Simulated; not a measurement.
# Yb3Pd3In3, r2SCAN: a self-consistent calculation at fixed positions

Program: an electronic-structure code (development build), plane waves with its own PAW datasets. The cell is a known structure type with other elements put in, at an estimated volume. It was generated, and needn't be a real material.

## Input

Lengths are in Å, energies in eV and positions fractional. Keys for the starting density, mixing and convergence are left out.

```yaml
crystal:
  lattice:
    - [3.7463552, 6.48887274, 0.0]
    - [-3.7463552, 6.48887274, 0.0]
    - [0.0, 0.0, 3.91446882]
  atoms:
    - { symbol: Yb, position: [0.40685, 0.59315, 0.5] }
    - { symbol: Yb, position: [0.59315, 0.0, 0.5] }
    - { symbol: Yb, position: [0.0, 0.40685, 0.5] }
    - { symbol: Pd, position: [0.0, 0.0, 0.5] }
    - { symbol: Pd, position: [0.3333, 0.3334, 0.0] }
    - { symbol: Pd, position: [0.6667, 0.6666, 0.0] }
    - { symbol: In, position: [0.7416, 0.2584, 0.0] }
    - { symbol: In, position: [0.2584, 0.0, 0.0] }
    - { symbol: In, position: [0.0, 0.7416, 0.0] }
kpoints:
  mp_grid: { grid: [3, 3, 5], shift: [0.0, 0.0, 0.5] }
magnetization:
  spin_polarized: false
scf:
  occupations: { method: fermi_dirac }
  lower_state_search: standard
hamiltonian:
  pseudopotentials: { kind: paw }
  xc: r2scan
basis:
  ecutwfc: 500
```

## Result

- Free energy: -79217.7716 eV per cell, -8801.9746 eV per atom (its zero depends on the PAW datasets)
- Energy extrapolated to zero smearing: -79217.5742 eV per cell
- Valence electrons: 165
- k-points at the start of the run: 12
- Spin: not polarised

Electrons near each atom are the smooth valence density's integral over a sphere (radii in Å: Yb 1.40, Pd 1.40, In 1.40). The spheres may overlap, only waves up to 11 Å⁻¹ are summed, and the values aren't ionic charges.

| Atom | Electrons |
|---|---|
| Yb 1 | 22.06 |
| Yb 2 | 22.05 |
| Yb 3 | 22.06 |
| Pd 4 | 17.47 |
| Pd 5 | 17.41 |
| Pd 6 | 17.41 |
| In 7 | 11.61 |
| In 8 | 11.62 |
| In 9 | 11.61 |

Long-wave Fourier components of the smooth valence density, as its integral over the cell times exp(-iG·r), in electrons:

| h k l | d, Å | Re | Im |
|---|---|---|---|
| 0 1 0 | 6.489 | -4.35 | 0.00 |
| 1 0 0 | 6.489 | -4.33 | 0.00 |
| 1 1 0 | 6.489 | -4.33 | 0.00 |
| 0 0 1 | 3.914 | -14.6 | 0.00 |
| 1 2 0 | 3.746 | 7.24 | 18.4 |
| 1 -1 0 | 3.746 | 7.24 | 18.4 |
| 2 1 0 | 3.746 | 7.24 | -18.4 |
| 0 1 1 | 3.352 | -6.37 | 0.00 |
| 0 1 -1 | 3.352 | -6.37 | 0.00 |
| 1 0 1 | 3.352 | -6.36 | 0.00 |
| 1 0 -1 | 3.352 | -6.36 | 0.00 |
| 1 1 1 | 3.352 | -6.36 | 0.00 |
| 1 1 -1 | 3.352 | -6.36 | 0.00 |
| 0 2 0 | 3.244 | 22.6 | 0.00 |

This state isn't known to be the ground state.
